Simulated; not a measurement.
# WOBr4, r2SCAN: a self-consistent calculation at fixed positions

Program: an electronic-structure code (development build), plane waves with its own PAW datasets. The cell is a known structure type with other elements put in, at an estimated volume. It was generated, and needn't be a real material.

## Input

Lengths are in Å, energies in eV and positions fractional. Keys for the starting density, mixing and convergence are left out.

```yaml
crystal:
  lattice:
    - [0.0, 0.0, 4.246017]
    - [4.506411, -4.506411, 2.123009]
    - [4.506411, 4.506411, -2.123009]
  atoms:
    - { symbol: W, position: [0.0, 0.0, 0.0] }
    - { symbol: O, position: [0.545, 0.0, 0.0] }
    - { symbol: Br, position: [0.3373, 0.8085, 0.3253] }
    - { symbol: Br, position: [0.1458, 0.6747, 0.8085] }
    - { symbol: Br, position: [0.8205, 0.1915, 0.6747] }
    - { symbol: Br, position: [0.012, 0.3253, 0.1915] }
kpoints:
  mp_grid: { grid: [5, 3, 3], shift: [0.0, 0.0, 0.0] }
magnetization:
  spin_polarized: false
scf:
  occupations: { method: fermi_dirac }
  lower_state_search: "off"
hamiltonian:
  pseudopotentials: { kind: paw }
  xc: r2scan
basis:
  ecutwfc: 500
```

## Result

- Free energy: -22139.9456 eV per cell, -3689.9909 eV per atom (its zero depends on the PAW datasets)
- Energy extrapolated to zero smearing: -22139.9452 eV per cell
- Valence electrons: 48
- k-points at the start of the run: 23
- Spin: not polarised

Electrons near each atom are the smooth valence density's integral over a sphere (radii in Å: W 1.40, O 0.95, Br 1.40). The spheres may overlap, only waves up to 11 Å⁻¹ are summed, and the values aren't ionic charges.

| Atom | Electrons |
|---|---|
| W 1 | 12.39 |
| O 2 | 5.59 |
| Br 3 | 6.11 |
| Br 4 | 6.11 |
| Br 5 | 6.11 |
| Br 6 | 6.11 |

Long-wave Fourier components of the smooth valence density, as its integral over the cell times exp(-iG·r), in electrons:

| h k l | d, Å | Re | Im |
|---|---|---|---|
| 0 0 1 | 6.373 | 16.2 | 0.00 |
| 0 1 0 | 6.373 | 16.2 | 0.00 |
| 0 1 1 | 4.506 | 12.0 | 0.00 |
| 0 1 -1 | 4.506 | 12.0 | 0.00 |
| 1 1 -1 | 3.841 | 10.2 | -1.88 |
| 1 0 -1 | 3.841 | 10.2 | -1.88 |
| 1 1 0 | 3.841 | 10.2 | -1.88 |
| 1 0 0 | 3.841 | 10.2 | -1.88 |
| 0 0 2 | 3.187 | 3.67 | 0.00 |
| 0 2 0 | 3.187 | 3.67 | 0.00 |
| 1 0 1 | 2.923 | 1.92 | 1.70 |
| 1 0 -2 | 2.923 | -5.38 | 5.62 |
| 1 1 1 | 2.923 | -5.38 | 5.62 |
| 1 1 -2 | 2.923 | 1.92 | 1.70 |

This state isn't known to be the ground state.
